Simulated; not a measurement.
# Er2Ir4, r2SCAN: a self-consistent calculation at fixed positions

Program: an electronic-structure code (development build), plane waves with its own PAW datasets. The cell is a known structure type with other elements put in, at an estimated volume. It was generated, and needn't be a real material.

## Input

Lengths are in Å, energies in eV and positions fractional. Keys for the starting density, mixing and convergence are left out.

```yaml
crystal:
  lattice:
    - [0.0, 3.812324, 3.812324]
    - [3.812324, 0.0, 3.812324]
    - [3.812324, 3.812324, 0.0]
  atoms:
    - { symbol: Er, position: [0.0, 0.0, 0.0] }
    - { symbol: Er, position: [0.25, 0.25, 0.25] }
    - { symbol: Ir, position: [0.625, 0.625, 0.625] }
    - { symbol: Ir, position: [0.125, 0.625, 0.625] }
    - { symbol: Ir, position: [0.625, 0.625, 0.125] }
    - { symbol: Ir, position: [0.625, 0.125, 0.625] }
kpoints:
  mp_grid: { grid: [4, 4, 4], shift: [0.0, 0.0, 0.0] }
magnetization:
  spin_polarized: false
scf:
  occupations: { method: fermi_dirac }
  lower_state_search: standard
hamiltonian:
  pseudopotentials: { kind: paw }
  xc: r2scan
basis:
  ecutwfc: 500
```

## Result

- Free energy: -71992.8068 eV per cell, -11998.8011 eV per atom (its zero depends on the PAW datasets)
- Energy extrapolated to zero smearing: -71992.3769 eV per cell
- Valence electrons: 112
- k-points at the start of the run: 36 (the crystal's symmetry wasn't imposed)
- Spin: not polarised

Electrons near each atom are the smooth valence density's integral over a sphere (radii in Å: Er 1.40, Ir 1.40). The spheres may overlap, only waves up to 11 Å⁻¹ are summed, and the values aren't ionic charges.

| Atom | Electrons |
|---|---|
| Er 1 | 20.00 |
| Er 2 | 20.00 |
| Ir 3 | 16.08 |
| Ir 4 | 16.08 |
| Ir 5 | 16.08 |
| Ir 6 | 16.08 |

Long-wave Fourier components of the smooth valence density, as its integral over the cell times exp(-iG·r), in electrons:

| h k l | d, Å | Re | Im |
|---|---|---|---|
| 0 0 1 | 4.402 | -0.93 | 0.93 |
| 0 1 0 | 4.402 | -0.93 | 0.93 |
| 1 0 0 | 4.402 | -0.93 | 0.93 |
| 1 1 1 | 4.402 | -0.93 | -0.93 |
| 1 2 1 | 2.696 | 26.8 | 0.00 |
| 2 1 1 | 2.696 | 26.8 | 0.00 |
| 0 1 -1 | 2.696 | 26.8 | 0.00 |
| 1 0 -1 | 2.696 | 26.8 | 0.00 |
| 1 1 2 | 2.696 | 26.8 | 0.00 |
| 1 -1 0 | 2.696 | 26.8 | 0.00 |
| 0 1 2 | 2.299 | 22.0 | 22.0 |
| 0 2 1 | 2.299 | 22.0 | 22.0 |
| 1 0 2 | 2.299 | 22.0 | 22.0 |
| 1 1 -1 | 2.299 | 22.0 | -22.0 |

This state isn't known to be the ground state.
